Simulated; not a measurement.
# RhO3La, r2SCAN: a self-consistent calculation at fixed positions

Program: an electronic-structure code (development build), plane waves with its own PAW datasets. The cell is a known structure type with other elements put in, at an estimated volume. It was generated, and needn't be a real material.

## Input

Lengths are in Å, energies in eV and positions fractional. Keys for the starting density, mixing and convergence are left out.

```yaml
crystal:
  lattice:
    - [4.1167952, 0.0, 0.0]
    - [0.0, 4.1167952, 0.0]
    - [0.0, 0.0, 4.1167952]
  atoms:
    - { symbol: Rh, position: [0.0, 0.0, 0.0], spin: 4.0 }
    - { symbol: O, position: [0.5, 0.0, 0.0] }
    - { symbol: O, position: [0.0, 0.5, 0.0] }
    - { symbol: O, position: [0.0, 0.0, 0.5] }
    - { symbol: La, position: [0.5, 0.5, 0.5] }
kpoints:
  mp_grid: { grid: [5, 5, 5], shift: [0.5, 0.5, 0.5] }
magnetization:
  spin_polarized: true
scf:
  occupations: { method: fermi_dirac }
hamiltonian:
  pseudopotentials: { kind: paw }
  xc: r2scan
basis:
  ecutwfc: 500
```

## Result

- Free energy: -14388.2820 eV per cell, -2877.6564 eV per atom (its zero depends on the PAW datasets)
- Energy extrapolated to zero smearing: -14388.2617 eV per cell
- Valence electrons: 46
- k-points at the start of the run: 10
- Spin: collinear, with every site's spin moment under 0.01 μB

Electrons near each atom are the smooth valence density's integral over a sphere (radii in Å: Rh 1.40, O 0.95, La 1.40). The spheres may overlap, only waves up to 11 Å⁻¹ are summed, and the values aren't ionic charges.

| Atom | Electrons |
|---|---|
| Rh 1 | 16.50 |
| O 2 | 5.66 |
| O 3 | 5.66 |
| O 4 | 5.66 |
| La 5 | 7.94 |

Long-wave Fourier components of the smooth valence density, as the integral over the cell of the density times exp(-iG·r), in electrons:

| h k l | d, Å | Re | Im |
|---|---|---|---|
| 0 0 1 | 4.117 | 12.2 | 0.00 |
| 0 1 0 | 4.117 | 12.2 | 0.00 |
| 1 0 0 | 4.117 | 12.2 | 0.00 |
| 0 1 1 | 2.911 | 9.59 | 0.00 |
| 0 1 -1 | 2.911 | 9.59 | 0.00 |
| 1 0 1 | 2.911 | 9.59 | 0.00 |
| 1 0 -1 | 2.911 | 9.59 | 0.00 |
| 1 1 0 | 2.911 | 9.59 | 0.00 |
| 1 -1 0 | 2.911 | 9.59 | 0.00 |
| 1 1 1 | 2.377 | -5.15 | 0.00 |
| 1 1 -1 | 2.377 | -5.15 | 0.00 |
| 1 -1 1 | 2.377 | -5.15 | 0.00 |
| 1 -1 -1 | 2.377 | -5.15 | 0.00 |
| 0 0 2 | 2.058 | 17.9 | 0.00 |

This state isn't known to be the ground state.
